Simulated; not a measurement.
# SrAu2Si2, r2SCAN: a self-consistent calculation at fixed positions

Program: an electronic-structure code (development build), plane waves with its own PAW datasets. The cell is a known structure type with other elements put in, then strained and with its atoms displaced. It was generated, and needn't be a real material.

## Input

Lengths are in Å, energies in eV and positions fractional. Keys for the starting density, mixing and convergence are left out.

```yaml
crystal:
  lattice:
    - [0.045431, 4.30191, -0.024034]
    - [4.270161, 0.045431, 0.006391]
    - [2.150385, 2.201544, -5.008632]
  atoms:
    - { symbol: Sr, position: [0.007333, 0.001368, 0.008153] }
    - { symbol: Au, position: [0.719879, 0.247232, 0.523347] }
    - { symbol: Au, position: [0.274578, 0.734133, 0.518168] }
    - { symbol: Si, position: [0.391518, 0.393554, 0.25456] }
    - { symbol: Si, position: [0.636243, 0.631453, 0.722651] }
kpoints:
  mp_grid: { grid: [5, 5, 4], shift: [0.5, 0.5, 0.0] }
magnetization:
  spin_polarized: false
scf:
  occupations: { method: fermi_dirac }
  lower_state_search: "off"
hamiltonian:
  pseudopotentials: { kind: paw }
  xc: r2scan
basis:
  ecutwfc: 500
```

## Result

- Free energy: -31161.7594 eV per cell, -6232.3519 eV per atom (its zero depends on the PAW datasets)
- Energy extrapolated to zero smearing: -31161.7416 eV per cell
- Valence electrons: 56
- k-points at the start of the run: 51
- Spin: not polarised

Electrons near each atom are the smooth valence density's integral over a sphere (radii in Å: Sr 1.40, Au 1.40, Si 1.40). The spheres may overlap, only waves up to 11 Å⁻¹ are summed, and the values aren't ionic charges.

| Atom | Electrons |
|---|---|
| Sr 1 | 8.13 |
| Au 2 | 18.28 |
| Au 3 | 18.29 |
| Si 4 | 3.56 |
| Si 5 | 3.99 |

Long-wave Fourier components of the smooth valence density, as the integral over the cell of the density times exp(-iG·r), in electrons:

| h k l | d, Å | Re | Im |
|---|---|---|---|
| 0 0 1 | 5.000 | -24.5 | 3.72 |
| 1 0 1 | 3.967 | 8.08 | -1.06 |
| 1 0 0 | 3.935 | -1.53 | -0.13 |
| 0 1 0 | 3.931 | 2.11 | 0.10 |
| 0 1 1 | 3.922 | 5.38 | -0.46 |
| 1 1 1 | 3.063 | -16.8 | 0.59 |
| 1 -1 0 | 2.998 | -16.2 | 0.76 |
| 1 0 2 | 2.649 | 2.20 | 0.19 |
| 0 1 -1 | 2.631 | 5.33 | 0.12 |
| 0 1 2 | 2.623 | 3.43 | -0.04 |
| 1 0 -1 | 2.620 | 8.59 | 0.44 |
| 1 1 2 | 2.618 | 23.5 | -4.35 |
| 1 1 0 | 2.605 | 24.0 | 1.30 |
| 1 -1 1 | 2.583 | 23.1 | -3.72 |

This state isn't known to be the ground state.
